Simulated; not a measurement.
# As, r2SCAN: a self-consistent calculation at fixed positions

Program: an electronic-structure code (development build), plane waves with its own PAW datasets. The system is an isolated atom, molecule or cluster in a periodic box.

## Input

Lengths are in Å, energies in eV and positions fractional. Keys for the starting density, mixing and convergence are left out.

```yaml
crystal:
  lattice:
    - [10.33427, 0.0, 0.0]
    - [0.0, 9.802273, 0.0]
    - [0.0, 0.0, 9.737633]
  atoms:
    - { symbol: As, position: [0.054889, 0.447111, 0.837231] }
kpoints:
  mp_grid: { grid: [1, 1, 1], shift: [0.0, 0.0, 0.0] }
magnetization:
  spin_polarized: false
scf:
  occupations: { method: fermi_dirac, width: 0.0775 }
  lower_state_search: "off"
hamiltonian:
  pseudopotentials: { kind: paw }
  xc: r2scan
basis:
  ecutwfc: 500
```

## Result

- Free energy: -4859.7459 eV per cell, -4859.7459 eV per atom (its zero depends on the PAW datasets)
- Energy extrapolated to zero smearing: -4859.5847 eV per cell
- Valence electrons: 15
- k-points at the start of the run: 1
- Spin: not polarised

Electrons near each atom are the smooth valence density's integral over a sphere (radii in Å: As 1.40). The spheres may overlap, only waves up to 11 Å⁻¹ are summed, and the values aren't ionic charges.

| Atom | Electrons |
|---|---|
| As 1 | 13.43 |

Long-wave Fourier components of the smooth valence density, as its integral over the cell times exp(-iG·r), in electrons:

| h k l | d, Å | Re | Im |
|---|---|---|---|
| 1 0 0 | 10.334 | 13.5 | -4.85 |
| 0 1 0 | 9.802 | -13.5 | -4.66 |
| 0 0 1 | 9.738 | 7.44 | 12.2 |
| 1 1 0 | 7.112 | -13.7 | 0.17 |
| 1 -1 0 | 7.112 | -10.7 | 8.58 |
| 1 0 1 | 7.087 | 10.7 | 8.59 |
| 1 0 -1 | 7.087 | 2.76 | -13.4 |
| 0 1 1 | 6.908 | -2.92 | -13.3 |
| 0 1 -1 | 6.908 | -10.5 | 8.68 |
| 1 1 1 | 5.743 | -6.97 | -11.1 |
| 1 1 -1 | 5.743 | -6.69 | 11.3 |
| 1 -1 1 | 5.743 | -12.3 | -4.44 |
| 1 -1 -1 | 5.743 | 1.69 | 13.0 |
| 2 0 0 | 5.167 | 9.83 | -8.11 |

This state isn't known to be the ground state.
